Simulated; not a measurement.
# Fe2O4Ag2, a composed functional: a self-consistent calculation at fixed positions

Program: an electronic-structure code (development build), plane waves with its own PAW datasets. The cell is strained, with displaced atoms. It was generated, and needn't be a real material.

## Input

Lengths are in Å, energies in eV and positions fractional. Keys for the starting density, mixing and convergence are left out.

```yaml
crystal:
  lattice:
    - [1.520813, 2.495076, -0.011735]
    - [-1.546383, 2.509839, -0.04301]
    - [0.127559, -0.128915, 12.177317]
  atoms:
    - { symbol: Fe, position: [0.971857, 0.021968, 0.003006] }
    - { symbol: Fe, position: [0.010776, 0.998149, 0.505292] }
    - { symbol: O, position: [0.310975, 0.30669, 0.072255] }
    - { symbol: O, position: [0.71955, 0.652576, 0.585963] }
    - { symbol: O, position: [0.350243, 0.317147, 0.404553] }
    - { symbol: O, position: [0.628949, 0.700916, 0.915559] }
    - { symbol: Ag, position: [0.330542, 0.321962, 0.247888] }
    - { symbol: Ag, position: [0.667237, 0.710578, 0.748086] }
kpoints:
  mp_grid: { grid: [7, 7, 2], shift: [0.5, 0.5, 0.5] }
magnetization:
  spin_polarized: false
scf:
  occupations: { method: fermi_dirac }
  lower_state_search: "off"
hamiltonian:
  pseudopotentials: { kind: paw }
  xc:
    exchange: { pbe: { weight: 1.0, kappa: 1.201, mu: 0.1526 } }
    correlation: { pbe: { weight: 1.0, beta: 0.0858 } }
basis:
  ecutwfc: 420
```

## Result

- Free energy: -26217.1931 eV per cell, -3277.1491 eV per atom (its zero depends on the PAW datasets)
- Energy extrapolated to zero smearing: -26217.0258 eV per cell
- Valence electrons: 94
- k-points at the start of the run: 49
- Spin: not polarised

Electrons near each atom are the smooth valence density's integral over a sphere (radii in Å: Fe 1.40, O 0.95, Ag 1.40). The spheres may overlap, only waves up to 11 Å⁻¹ are summed, and the values aren't ionic charges.

| Atom | Electrons |
|---|---|
| Fe 1 | 16.73 |
| Fe 2 | 16.08 |
| O 3 | 5.72 |
| O 4 | 5.68 |
| O 5 | 5.62 |
| O 6 | 5.63 |
| Ag 7 | 18.29 |
| Ag 8 | 18.27 |

Long-wave Fourier components of the smooth valence density, as its integral over the cell times exp(-iG·r), in electrons:

| h k l | d, Å | Re | Im |
|---|---|---|---|
| 0 0 1 | 12.173 | 0.48 | 0.33 |
| 0 0 2 | 6.087 | 5.80 | -1.56 |
| 0 0 3 | 4.058 | 2.34 | 0.79 |
| 0 0 4 | 3.043 | 39.0 | -2.26 |
| 0 1 0 | 2.626 | 6.59 | -0.84 |
| 1 0 0 | 2.604 | 2.33 | 0.94 |
| 0 1 -1 | 2.582 | 28.9 | -3.71 |
| 0 1 1 | 2.552 | -26.8 | 0.31 |
| 1 0 1 | 2.549 | -27.0 | 0.95 |
| 1 0 -1 | 2.543 | 24.5 | 0.54 |
| 1 1 0 | 2.502 | -2.95 | 0.94 |
| 1 1 -1 | 2.461 | -22.4 | 1.59 |
| 1 1 1 | 2.441 | 21.7 | -1.14 |
| 0 1 -2 | 2.437 | 24.0 | -1.85 |

This state isn't known to be the ground state.
